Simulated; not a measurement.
# Ba3P3Na3, PBE: a self-consistent calculation at fixed positions

Program: an electronic-structure code (development build), plane waves with its own PAW datasets. The cell is strained, with displaced atoms. It was generated, and needn't be a real material.

## Input

Lengths are in Å, energies in eV and positions fractional. Keys for the starting density, mixing and convergence are left out.

```yaml
crystal:
  lattice:
    - [3.671018, 6.921951, 0.099068]
    - [-3.907277, 7.058355, 0.050222]
    - [0.028766, 0.05076, 4.619402]
  atoms:
    - { symbol: Ba, position: [0.566324, 0.397392, 0.492024] }
    - { symbol: Ba, position: [0.403375, 0.983677, 0.569593] }
    - { symbol: Ba, position: [0.928472, 0.620757, 0.515672] }
    - { symbol: P, position: [0.317454, 0.360603, 0.041858] }
    - { symbol: P, position: [0.689048, 0.673145, 0.952937] }
    - { symbol: Na, position: [0.211303, 0.780209, 0.029576] }
    - { symbol: Na, position: [0.737133, 0.006966, 0.990896] }
    - { symbol: Na, position: [0.006683, 0.20007, 0.995229] }
    - { symbol: P, position: [0.985991, 0.029679, 0.504604] }
kpoints:
  mp_grid: { grid: [3, 3, 4], shift: [0.5, 0.5, 0.0] }
magnetization:
  spin_polarized: false
scf:
  occupations: { method: fermi_dirac }
  lower_state_search: "off"
hamiltonian:
  pseudopotentials: { kind: paw }
  xc: pbe
basis:
  ecutwfc: 420
```

## Result

- Free energy: -24580.1435 eV per cell, -2731.1271 eV per atom (its zero depends on the PAW datasets)
- Energy extrapolated to zero smearing: -24580.1430 eV per cell
- Valence electrons: 72
- k-points at the start of the run: 19
- Spin: not polarised

Electrons near each atom are the smooth valence density's integral over a sphere (radii in Å: Ba 1.40, P 1.39, Na 1.40). The spheres may overlap, only waves up to 11 Å⁻¹ are summed, and the values aren't ionic charges.

| Atom | Electrons |
|---|---|
| Ba 1 | 7.42 |
| Ba 2 | 7.44 |
| Ba 3 | 7.51 |
| P 4 | 4.34 |
| P 5 | 4.58 |
| Na 6 | 8.34 |
| Na 7 | 8.37 |
| Na 8 | 8.39 |
| P 9 | 4.44 |

Long-wave Fourier components of the smooth valence density, as the integral over the cell of the density times exp(-iG·r), in electrons:

| h k l | d, Å | Re | Im |
|---|---|---|---|
| 1 1 0 | 6.986 | 3.94 | 0.00 |
| 0 1 0 | 6.759 | 7.61 | 1.05 |
| 1 0 0 | 6.563 | 4.00 | 2.34 |
| 0 0 1 | 4.618 | 8.60 | 2.31 |
| 1 2 0 | 4.031 | -0.47 | -4.24 |
| 2 1 0 | 3.906 | -3.39 | -10.7 |
| 1 1 1 | 3.892 | 8.68 | -2.14 |
| 1 0 1 | 3.816 | 4.89 | -2.89 |
| 0 1 -1 | 3.815 | 8.48 | -2.55 |
| 1 1 -1 | 3.814 | 3.71 | 5.35 |
| 0 1 1 | 3.811 | 7.54 | 2.09 |
| 1 -1 0 | 3.787 | -0.22 | 0.95 |
| 1 0 -1 | 3.739 | 9.17 | -0.60 |
| 2 2 0 | 3.493 | 2.72 | 0.36 |

This state isn't known to be the ground state.
